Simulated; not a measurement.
# PdBi2, LDA: a self-consistent calculation at fixed positions

Program: an electronic-structure code (development build), plane waves with its own PAW datasets. The cell is strained, with displaced atoms. It was generated, and needn't be a real material.

## Input

Lengths are in Å, energies in eV and positions fractional. Keys for the starting density, mixing and convergence are left out.

```yaml
crystal:
  lattice:
    - [-0.045265, 3.361598, -0.028236]
    - [3.370671, -0.045265, -0.090392]
    - [1.837237, 1.712685, -6.457083]
  atoms:
    - { symbol: Pd, position: [0.929935, 0.005429, 0.074108], spin: 1, spin_axis: [1.0, 0.0, 0.0] }
    - { symbol: Bi, position: [0.41663, 0.318264, 0.249971] }
    - { symbol: Bi, position: [0.586034, 0.620561, 0.723788] }
kpoints:
  mp_grid: { grid: [6, 6, 3], shift: [0.0, 0.5, 0.5] }
magnetization:
  noncollinear: true
  spin_orbit: false
  spin_spiral: { q: [0.333333, 0.0, 0.0] }
scf:
  occupations: { method: gaussian, width: 0.149 }
hamiltonian:
  pseudopotentials: { kind: paw }
  xc: lda
basis:
  ecutwfc: 420
```

## Result

- Free energy: -31015.6960 eV per cell, -10338.5653 eV per atom (its zero depends on the PAW datasets)
- Energy extrapolated to zero smearing: -31015.6908 eV per cell
- Valence electrons: 48
- k-points at the start of the run: 54
- Spin: spinor wavefunctions, with every site's spin moment under 0.01 μB

Electrons near each atom are the smooth valence density's integral over a sphere (radii in Å: Pd 1.40, Bi 1.40). The spheres may overlap, only waves up to 11 Å⁻¹ are summed, and the values aren't ionic charges.

| Atom | Electrons |
|---|---|
| Pd 1 | 17.65 |
| Bi 2 | 13.18 |
| Bi 3 | 12.76 |

Long-wave Fourier components of the smooth valence density, as its integral over the cell times exp(-iG·r), in electrons:

| h k l | d, Å | Re | Im |
|---|---|---|---|
| 0 0 1 | 6.390 | 12.4 | -7.46 |
| 0 1 1 | 3.300 | -1.74 | -9.58 |
| 1 0 1 | 3.264 | 4.96 | -0.81 |
| 1 0 0 | 3.236 | -3.48 | 5.39 |
| 0 1 0 | 3.212 | 2.64 | -2.35 |
| 0 0 2 | 3.195 | -9.14 | -12.5 |
| 0 1 2 | 2.714 | 15.3 | -5.41 |
| 1 0 2 | 2.662 | 21.9 | -2.98 |
| 1 0 -1 | 2.615 | 14.0 | 7.50 |
| 0 1 -1 | 2.574 | 20.4 | 5.48 |
| 1 -1 0 | 2.412 | 19.1 | 2.22 |
| 1 1 1 | 2.346 | 20.0 | 2.41 |
| 1 -1 -1 | 2.276 | 8.54 | 6.20 |
| 1 1 2 | 2.239 | 4.93 | -5.30 |

This state isn't known to be the ground state.
